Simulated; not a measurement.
# Sr2Ti2O6, PBE: a self-consistent calculation at fixed positions

Program: an electronic-structure code (development build), plane waves with its own PAW datasets. The cell matches entry 9006864 of the Crystallography Open Database, at 1.007 times its volume per atom.

## Input

Lengths are in Å, energies in eV and positions fractional. Keys for the starting density, mixing and convergence are left out.

```yaml
crystal:
  lattice:
    - [3.91487859, 0.0, 3.91487859]
    - [0.0, 3.91487859, 0.0]
    - [3.91487859, 0.0, -3.91487859]
  atoms:
    - { symbol: Sr, position: [0.0, 0.5, 0.5] }
    - { symbol: Sr, position: [0.5, 0.5, 0.0] }
    - { symbol: Ti, position: [0.0, 0.0, 0.0] }
    - { symbol: Ti, position: [0.5, 0.0, 0.5] }
    - { symbol: O, position: [0.25, 0.0, 0.25] }
    - { symbol: O, position: [0.75, 0.0, 0.75] }
    - { symbol: O, position: [0.0, 0.5, 0.0] }
    - { symbol: O, position: [0.5, 0.5, 0.5] }
    - { symbol: O, position: [0.25, 0.0, 0.75] }
    - { symbol: O, position: [0.75, 0.0, 0.25] }
kpoints:
  mp_grid: { grid: [3, 5, 3], shift: [0.5, 0.5, 0.5] }
magnetization:
  spin_polarized: false
scf:
  occupations: { method: fermi_dirac, width: 0.0369 }
hamiltonian:
  pseudopotentials: { kind: paw }
  xc: pbe
basis:
  ecutwfc: 420
```

## Result

- Free energy: -15508.9661 eV per cell, -1550.8966 eV per atom (its zero depends on the PAW datasets)
- Energy extrapolated to zero smearing: -15508.9661 eV per cell
- Valence electrons: 80
- k-points at the start of the run: 9
- Spin: not polarised

Electrons near each atom are the smooth valence density's integral over a sphere (radii in Å: Sr 1.40, Ti 1.40, O 0.95). The spheres may overlap, only waves up to 11 Å⁻¹ are summed, and the values aren't ionic charges.

| Atom | Electrons |
|---|---|
| Sr 1 | 8.06 |
| Sr 2 | 8.06 |
| Ti 3 | 12.03 |
| Ti 4 | 12.03 |
| O 5 | 5.73 |
| O 6 | 5.73 |
| O 7 | 5.73 |
| O 8 | 5.73 |
| O 9 | 5.73 |
| O 10 | 5.73 |

Long-wave Fourier components of the smooth valence density, as its integral over the cell times exp(-iG·r), in electrons:

| h k l | d, Å | Re | Im |
|---|---|---|---|
| 1 0 1 | 3.915 | 15.3 | 0.00 |
| 0 1 0 | 3.915 | 15.3 | 0.00 |
| 1 0 -1 | 3.915 | 15.3 | 0.00 |
| 2 0 0 | 2.768 | 13.2 | 0.00 |
| 0 0 2 | 2.768 | 13.2 | 0.00 |
| 1 1 1 | 2.768 | 13.2 | 0.00 |
| 1 1 -1 | 2.768 | 13.2 | 0.00 |
| 1 -1 1 | 2.768 | 13.2 | 0.00 |
| 1 -1 -1 | 2.768 | 13.2 | 0.00 |
| 0 1 2 | 2.260 | -16.3 | 0.00 |
| 0 1 -2 | 2.260 | -16.3 | 0.00 |
| 2 1 0 | 2.260 | -16.3 | 0.00 |
| 2 -1 0 | 2.260 | -16.3 | 0.00 |
| 2 0 2 | 1.957 | 31.3 | 0.00 |

This state isn't known to be the ground state.
